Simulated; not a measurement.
# O6Cr2, r2SCAN with spin-orbit coupling: a self-consistent calculation at fixed positions

Program: an electronic-structure code (development build), plane waves with its own PAW datasets. The cell is strained, with displaced atoms. It was generated, and needn't be a real material.

## Input

Lengths are in Å, energies in eV and positions fractional. Keys for the starting density, mixing and convergence are left out.

```yaml
crystal:
  lattice:
    - [2.39888201, 4.50734444, 0.01253001]
    - [2.35604468, -4.48337015, -0.02044057]
    - [0.00948639, -0.02212808, -5.93145343]
  atoms:
    - { symbol: O, position: [0.16304341, 0.46386272, 0.76010889] }
    - { symbol: O, position: [0.44643583, 0.14357197, 0.25041688] }
    - { symbol: Cr, position: [0.90855274, 0.09355656, 0.75591495], spin: 3, spin_axis: [0.0016, -0.00373, -0.99999] }
    - { symbol: Cr, position: [0.10694126, 0.89487536, 0.27709774], spin: 3, spin_axis: [0.0016, -0.00373, -0.99999] }
    - { symbol: O, position: [0.88376566, 0.88512324, 0.9954876] }
    - { symbol: O, position: [0.8692176, 0.88010383, 0.51337894] }
    - { symbol: O, position: [0.67349675, 0.23170169, 0.75126505] }
    - { symbol: O, position: [0.2036164, 0.65953731, 0.25410766] }
kpoints:
  mp_grid: { grid: [4, 4, 3], shift: [0.0, 0.0, 0.0] }
magnetization:
  noncollinear: true
  spin_orbit: true
scf:
  occupations: { method: fermi_dirac, width: 0.1247 }
hamiltonian:
  pseudopotentials: { kind: paw_fr }
  xc: r2scan
basis:
  ecutwfc: 500
```

## Result

- Free energy: -10168.2066 eV per cell, -1271.0258 eV per atom (its zero depends on the PAW datasets)
- Energy extrapolated to zero smearing: -10168.1839 eV per cell
- Valence electrons: 64
- k-points at the start of the run: 48
- Spin: spinor wavefunctions, with every site's spin moment under 0.01 μB

Electrons near each atom are the smooth valence density's integral over a sphere (radii in Å: O 0.95, Cr 1.40). The spheres may overlap, only waves up to 11 Å⁻¹ are summed, and the values aren't ionic charges.

| Atom | Electrons |
|---|---|
| O 1 | 5.68 |
| O 2 | 5.87 |
| Cr 3 | 16.21 |
| Cr 4 | 16.63 |
| O 5 | 5.66 |
| O 6 | 5.72 |
| O 7 | 5.55 |
| O 8 | 5.75 |

Long-wave Fourier components of the smooth valence density, as the integral over the cell of the density times exp(-iG·r), in electrons:

| h k l | d, Å | Re | Im |
|---|---|---|---|
| 0 0 1 | 5.931 | -1.30 | 0.93 |
| 1 -1 0 | 4.495 | 4.22 | -0.57 |
| 1 0 0 | 4.220 | 21.8 | 0.00 |
| 0 1 0 | 4.186 | 21.1 | 1.60 |
| 1 -1 -1 | 3.595 | 24.8 | -0.41 |
| 1 -1 1 | 3.570 | -25.1 | 4.32 |
| 1 0 -1 | 3.439 | 17.5 | -3.60 |
| 1 0 1 | 3.438 | -18.7 | 5.23 |
| 0 1 1 | 3.430 | 16.1 | -5.08 |
| 0 1 -1 | 3.410 | -18.2 | 2.04 |
| 0 0 2 | 2.966 | -26.2 | 4.11 |
| 2 -1 0 | 2.546 | 5.79 | 14.4 |
| 1 -2 0 | 2.524 | 7.27 | -12.6 |
| 1 -1 -2 | 2.484 | 10.8 | 0.65 |

This state isn't known to be the ground state.
